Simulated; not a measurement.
# V2F4, LDA +U: a self-consistent calculation at fixed positions

Program: an electronic-structure code (development build), plane waves with its own PAW datasets. The cell is a known structure type with other elements put in, at an estimated volume. It was generated, and needn't be a real material.

## Input

Lengths are in Å, energies in eV and positions fractional. Keys for the starting density, mixing and convergence are left out.

```yaml
crystal:
  lattice:
    - [4.91346542, 0.0, 0.0]
    - [0.0, 4.91346542, 0.0]
    - [0.0, 0.0, 3.22987473]
  atoms:
    - { symbol: V, position: [0.0, 0.0, 0.0], spin: 3.0 }
    - { symbol: V, position: [0.5, 0.5, 0.5], spin: 3.0 }
    - { symbol: F, position: [0.304, 0.304, 0.0] }
    - { symbol: F, position: [0.696, 0.696, 0.0] }
    - { symbol: F, position: [0.804, 0.196, 0.5] }
    - { symbol: F, position: [0.196, 0.804, 0.5] }
kpoints:
  mp_grid: { grid: [4, 4, 6], shift: [0.0, 0.0, 0.5] }
magnetization:
  spin_polarized: true
scf:
  occupations: { method: fermi_dirac, width: 0.015 }
hamiltonian:
  pseudopotentials: { kind: paw }
  xc: lda
  hubbard:
    projectors: all-electron-ortho-atomic
    sites: [{ species: V, l: d, u_eff: 6.32 }]
basis:
  ecutwfc: 420
```

## Result

- Free energy: -8895.2597 eV per cell, -1482.5433 eV per atom (its zero depends on the PAW datasets)
- Energy extrapolated to zero smearing: -8895.2597 eV per cell
- Valence electrons: 54
- k-points at the start of the run: 18
- Spin: collinear
- Total spin moment of the cell: about 6.0 μB

Electrons near each atom are the smooth valence density's integral over a sphere (radii in Å: V 1.40, F 0.96). The spheres may overlap, only waves up to 11 Å⁻¹ are summed, and the values aren't ionic charges. The spin moments are the program's own, from other spheres that don't overlap.

| Atom | Electrons | Spin moment, μB |
|---|---|---|
| V 1 | 12.09 | 2.30 |
| V 2 | 12.09 | 2.30 |
| F 3 | 6.73 | 0.01 |
| F 4 | 6.73 | 0.01 |
| F 5 | 6.73 | 0.01 |
| F 6 | 6.73 | 0.01 |

Long-wave Fourier components of the smooth valence density, as its integral over the cell times exp(-iG·r), in electrons:

| h k l | d, Å | Re | Im |
|---|---|---|---|
| 1 1 0 | 3.474 | 20.7 | 0.00 |
| 1 -1 0 | 3.474 | 20.7 | 0.00 |
| 0 1 1 | 2.699 | 8.61 | 0.00 |
| 0 1 -1 | 2.699 | 8.61 | 0.00 |
| 1 0 1 | 2.699 | 8.61 | 0.00 |
| 1 0 -1 | 2.699 | 8.61 | 0.00 |
| 0 2 0 | 2.457 | -0.59 | 0.00 |
| 2 0 0 | 2.457 | -0.59 | 0.00 |
| 1 1 1 | 2.366 | -16.6 | 0.00 |
| 1 1 -1 | 2.366 | -16.6 | 0.00 |
| 1 -1 1 | 2.366 | 16.6 | 0.00 |
| 1 -1 -1 | 2.366 | 16.6 | 0.00 |
| 1 2 0 | 2.197 | 10.4 | 0.00 |
| 1 -2 0 | 2.197 | -10.4 | 0.00 |

This state isn't known to be the ground state.
